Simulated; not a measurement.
# MgSc2CoC4, PBE: a self-consistent calculation at fixed positions

Program: an electronic-structure code (development build), plane waves with its own PAW datasets. The cell is a crystal's, with a point defect. It was generated, and needn't be a real material.

## Input

Lengths are in Å, energies in eV and positions fractional. Keys for the starting density, mixing and convergence are left out.

```yaml
crystal:
  lattice:
    - [-0.003752, 4.361787, 0.001618]
    - [3.36614, -0.002902, -0.018551]
    - [1.71407, 2.177224, -6.013438]
  atoms:
    - { symbol: Mg, position: [0.001544, 0.513221, 0.99768] }
    - { symbol: Sc, position: [0.691474, 0.696268, 0.636857] }
    - { symbol: Sc, position: [0.323135, 0.319163, 0.374212] }
    - { symbol: Co, position: [0.529492, 0.014279, 0.998153] }
    - { symbol: C, position: [0.038649, 0.872534, 0.271713] }
    - { symbol: C, position: [0.717357, 0.878953, 0.247167] }
    - { symbol: C, position: [0.962149, 0.099114, 0.748626] }
    - { symbol: C, position: [0.285133, 0.140046, 0.732857] }
kpoints:
  mp_grid: { grid: [5, 6, 3], shift: [0.5, 0.5, 0.0] }
magnetization:
  spin_polarized: false
scf:
  occupations: { method: fermi_dirac }
  lower_state_search: "off"
hamiltonian:
  pseudopotentials: { kind: paw }
  xc: pbe
total_charge: -1
basis:
  ecutwfc: 420
```

## Result

- Free energy: -12313.8515 eV per cell, -1539.2314 eV per atom (its zero depends on the PAW datasets)
- Energy extrapolated to zero smearing: -12313.7912 eV per cell
- Valence electrons: 66
- k-points at the start of the run: 45
- Spin: not polarised

Electrons near each atom are the smooth valence density's integral over a sphere (radii in Å: Mg 1.40, Sc 1.40, Co 1.39, C 1.06). The spheres may overlap, only waves up to 11 Å⁻¹ are summed, and the values aren't ionic charges.

| Atom | Electrons |
|---|---|
| Mg 1 | 9.44 |
| Sc 2 | 10.07 |
| Sc 3 | 10.09 |
| Co 4 | 17.23 |
| C 5 | 4.10 |
| C 6 | 4.14 |
| C 7 | 4.32 |
| C 8 | 4.25 |

Long-wave Fourier components of the smooth valence density, as its integral over the cell times exp(-iG·r), in electrons:

| h k l | d, Å | Re | Im |
|---|---|---|---|
| 0 0 1 | 6.005 | 11.1 | 0.76 |
| 1 0 0 | 4.101 | -7.98 | 2.87 |
| 1 0 1 | 4.099 | -8.47 | 3.51 |
| 0 1 1 | 3.250 | 6.61 | 0.08 |
| 0 1 0 | 3.232 | 7.98 | -0.19 |
| 0 0 2 | 3.002 | 9.45 | 0.59 |
| 1 0 -1 | 2.950 | 2.99 | 2.58 |
| 1 0 2 | 2.948 | 2.84 | 1.47 |
| 1 -1 0 | 2.667 | -2.12 | 0.59 |
| 1 1 1 | 2.663 | -2.82 | 2.18 |
| 0 1 2 | 2.590 | 9.04 | -1.73 |
| 0 1 -1 | 2.562 | 9.39 | -0.76 |
| 1 -1 -1 | 2.446 | -24.7 | 0.46 |
| 1 1 2 | 2.442 | -24.5 | 4.64 |

This state isn't known to be the ground state.
